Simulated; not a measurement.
# Li4Cl4, r2SCANh: a self-consistent calculation at fixed positions

Program: an electronic-structure code (development build), plane waves with its own PAW datasets. The cell is a known structure type with other elements put in, at an estimated volume, with no exact symmetry. It was generated, and needn't be a real material.

## Input

Lengths are in Å, energies in eV and positions fractional. Keys for the starting density, mixing and convergence are left out.

```yaml
crystal:
  lattice:
    - [-2.52956788, 5.0249323, 2.56978845]
    - [2.54025622, -2.49492838, 5.11518969]
    - [2.56277215, 2.52674309, 0.00464939]
  atoms:
    - { symbol: Li, position: [0.941876, 0.984593, 0.018833] }
    - { symbol: Li, position: [0.018733, 0.528556, 0.447499] }
    - { symbol: Li, position: [0.525901, 0.750573, 0.683177] }
    - { symbol: Li, position: [0.515242, 0.231853, 0.240534] }
    - { symbol: Cl, position: [0.177174, 0.369579, 0.910902] }
    - { symbol: Cl, position: [0.243038, 0.845053, 0.427133] }
    - { symbol: Cl, position: [0.770152, 0.138176, 0.611191] }
    - { symbol: Cl, position: [0.764051, 0.6233, 0.119195] }
kpoints:
  mp_grid: { grid: [2, 2, 4], shift: [0, 0, 0] }
magnetization:
  spin_polarized: false
scf:
  occupations: { method: cold, width: 0.0709 }
hamiltonian:
  pseudopotentials: { kind: paw }
  xc: r2scanh
basis:
  ecutwfc: 500
```

## Result

The hybrid ran on the mesh above. Its free energy and density were then corrected to a 3×3×5 mesh, by adding the change that an r2SCAN run showed between the two meshes.

- Free energy: -5170.0458 eV per cell, -646.2557 eV per atom (its zero depends on the PAW datasets)
- Valence electrons: 40
- k-points at the start of the run: 12
- Spin: not polarised

Electrons near each atom are the smooth valence density's integral over a sphere (radii in Å: Li 1.40, Cl 1.28). The spheres may overlap, only waves up to 11 Å⁻¹ are summed, and the values aren't ionic charges.

| Atom | Electrons |
|---|---|
| Li 1 | 2.90 |
| Li 2 | 3.19 |
| Li 3 | 2.71 |
| Li 4 | 2.52 |
| Cl 5 | 6.31 |
| Cl 6 | 6.30 |
| Cl 7 | 6.32 |
| Cl 8 | 6.32 |

Long-wave Fourier components of the smooth valence density, as its integral over the cell times exp(-iG·r), in electrons:

| h k l | d, Å | Re | Im |
|---|---|---|---|
| 0 1 0 | 6.152 | -0.84 | 0.92 |
| 1 0 0 | 5.861 | 4.09 | 1.64 |
| 1 -1 0 | 4.630 | -2.83 | 2.16 |
| 1 1 0 | 3.940 | -0.70 | -0.05 |
| 0 0 1 | 3.450 | -0.96 | -0.82 |
| 1 0 1 | 3.430 | 2.18 | 1.54 |
| 0 1 1 | 3.083 | -1.16 | -0.73 |
| 0 2 0 | 3.076 | -2.19 | -0.93 |
| 1 -1 1 | 3.047 | 0.87 | 0.33 |
| 1 1 1 | 2.948 | -6.67 | 1.29 |
| 0 1 -1 | 2.941 | -6.44 | -3.16 |
| 2 0 0 | 2.931 | -5.72 | -1.76 |
| 1 -2 0 | 2.923 | -6.23 | -0.06 |
| 2 -1 0 | 2.828 | 0.86 | 3.98 |

This state isn't known to be the ground state.
